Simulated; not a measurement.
# SnSe4Cu2Ag, HSE06: a self-consistent calculation at fixed positions

Program: an electronic-structure code (development build), plane waves with its own PAW datasets. The cell is a known structure type with other elements put in, at an estimated volume. It was generated, and needn't be a real material.

## Input

Lengths are in Å, energies in eV and positions fractional. Keys for the starting density, mixing and convergence are left out.

```yaml
crystal:
  lattice:
    - [0.0, 5.794287, 0.0]
    - [5.794287, 0.0, 0.0]
    - [2.897143, 2.897143, -5.675146]
  atoms:
    - { symbol: Sn, position: [0.5, 0.5, 0.0] }
    - { symbol: Se, position: [0.3973, 0.3973, 0.7236] }
    - { symbol: Se, position: [0.6027, 0.1209, 0.2764] }
    - { symbol: Se, position: [0.8791, 0.8791, 0.7236] }
    - { symbol: Se, position: [0.1209, 0.6027, 0.2764] }
    - { symbol: Cu, position: [0.75, 0.25, 0.5] }
    - { symbol: Cu, position: [0.25, 0.75, 0.5] }
    - { symbol: Ag, position: [0.0, 0.0, 0.0] }
kpoints:
  mp_grid: { grid: [2, 2, 2], shift: [0, 0, 0] }
magnetization:
  spin_polarized: false
scf:
  occupations: { method: fermi_dirac, width: 0.0494 }
hamiltonian:
  pseudopotentials: { kind: paw }
  xc: hse06
basis:
  ecutwfc: 420
```

## Result

The hybrid ran on the mesh above. Its free energy and density were then corrected to a 4×4×3 mesh, by adding the change that a PBE run showed between the two meshes.

- Free energy: -48754.9869 eV per cell, -6094.3734 eV per atom (its zero depends on the PAW datasets)
- Valence electrons: 135
- k-points at the start of the run: 4
- Spin: not polarised

Electrons near each atom are the smooth valence density's integral over a sphere (radii in Å: Sn 1.40, Se 1.40, Cu 1.40, Ag 1.40). The spheres may overlap, only waves up to 11 Å⁻¹ are summed, and the values aren't ionic charges.

| Atom | Electrons |
|---|---|
| Sn 1 | 12.33 |
| Se 2 | 15.10 |
| Se 3 | 15.11 |
| Se 4 | 15.11 |
| Se 5 | 15.11 |
| Cu 6 | 18.61 |
| Cu 7 | 18.61 |
| Ag 8 | 18.06 |

Long-wave Fourier components of the smooth valence density, as its integral over the cell times exp(-iG·r), in electrons:

| h k l | d, Å | Re | Im |
|---|---|---|---|
| 0 0 1 | 5.675 | -16.0 | 0.00 |
| 0 1 0 | 5.161 | 3.15 | 0.00 |
| 0 1 1 | 5.161 | 3.15 | 0.00 |
| 1 0 0 | 5.161 | 3.15 | 0.00 |
| 1 0 1 | 5.161 | 3.15 | 0.00 |
| 1 -1 0 | 4.097 | -7.41 | 0.00 |
| 1 1 1 | 4.097 | -7.41 | 0.00 |
| 1 -1 1 | 3.322 | 52.7 | 45.5 |
| 1 -1 -1 | 3.322 | 52.7 | -45.5 |
| 1 1 0 | 3.322 | 52.7 | 45.5 |
| 1 1 2 | 3.322 | 52.7 | -45.5 |
| 0 1 2 | 3.168 | 7.00 | 0.00 |
| 1 0 2 | 3.168 | 7.00 | 0.00 |
| 0 1 -1 | 3.168 | 7.00 | 0.00 |

This state isn't known to be the ground state.
